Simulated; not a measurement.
# O3PtEr2, HSE06: a self-consistent calculation at fixed positions

Program: an electronic-structure code (development build), plane waves with its own PAW datasets. The cell is a known structure type with other elements put in, at an estimated volume. It was generated, and needn't be a real material.

## Input

Lengths are in Å, energies in eV and positions fractional. Keys for the starting density, mixing and convergence are left out.

```yaml
crystal:
  lattice:
    - [0.0, 3.401372, 0.0]
    - [3.830027, 0.0, 0.0]
    - [1.915014, 1.700686, -6.173696]
  symmetry: { detect: false, time_reversal: true }
  atoms:
    - { symbol: O, position: [0.0, 0.5, 0.0] }
    - { symbol: Pt, position: [0.0, 0.0, 0.0] }
    - { symbol: O, position: [0.161, 0.161, 0.678] }
    - { symbol: O, position: [0.839, 0.839, 0.322] }
    - { symbol: Er, position: [0.353, 0.353, 0.294], spin: 3.0 }
    - { symbol: Er, position: [0.647, 0.647, 0.706], spin: 3.0 }
kpoints:
  mp_grid: { grid: [3, 3, 2], shift: [0, 0, 0] }
magnetization:
  spin_polarized: true
scf:
  occupations: { method: fermi_dirac, width: 0.0294 }
hamiltonian:
  pseudopotentials: { kind: paw }
  xc: hse06
basis:
  ecutwfc: 420
```

## Result

The hybrid ran on the mesh above. Its free energy and density were then corrected to a 6×5×3 mesh, by adding the change that a PBE run showed between the two meshes.

- Free energy: -38404.7004 eV per cell, -6400.7834 eV per atom (its zero depends on the PAW datasets)
- Valence electrons: 80
- k-points at the start of the run: 10
- Spin: collinear
- Total spin moment of the cell: about 5.0 μB

Electrons near each atom are the smooth valence density's integral over a sphere (radii in Å: O 0.95, Pt 1.40, Er 1.40). The spheres may overlap, only waves up to 11 Å⁻¹ are summed, and the values aren't ionic charges. The spin moments are the program's own, from other spheres that don't overlap.

| Atom | Electrons | Spin moment, μB |
|---|---|---|
| O 1 | 5.92 | 0.00 |
| Pt 2 | 17.85 | -0.01 |
| O 3 | 5.73 | -0.01 |
| O 4 | 5.73 | -0.02 |
| Er 5 | 19.91 | 2.62 |
| Er 6 | 19.93 | 2.56 |

Long-wave Fourier components of the smooth valence density, as its integral over the cell times exp(-iG·r), in electrons:

| h k l | d, Å | Re | Im |
|---|---|---|---|
| 0 0 1 | 6.174 | 5.91 | 0.01 |
| 0 1 1 | 3.658 | -6.48 | 0.02 |
| 0 1 0 | 3.658 | -6.48 | -0.02 |
| 1 0 0 | 3.279 | 2.80 | 0.06 |
| 1 0 1 | 3.279 | 2.81 | -0.06 |
| 0 0 2 | 3.087 | -14.9 | 0.00 |
| 0 1 2 | 2.804 | 23.3 | -0.03 |
| 0 1 -1 | 2.804 | 23.3 | 0.03 |
| 1 0 2 | 2.622 | 29.9 | 0.00 |
| 1 0 -1 | 2.622 | 29.9 | -0.01 |
| 1 1 1 | 2.543 | 38.7 | 0.00 |
| 1 -1 0 | 2.543 | 38.7 | 0.00 |
| 1 1 2 | 2.352 | -5.37 | 0.03 |
| 1 -1 -1 | 2.352 | -5.36 | -0.03 |

This state isn't known to be the ground state. A hybrid can settle in a wrong state on a partly filled d or f shell, so these values are doubtful.
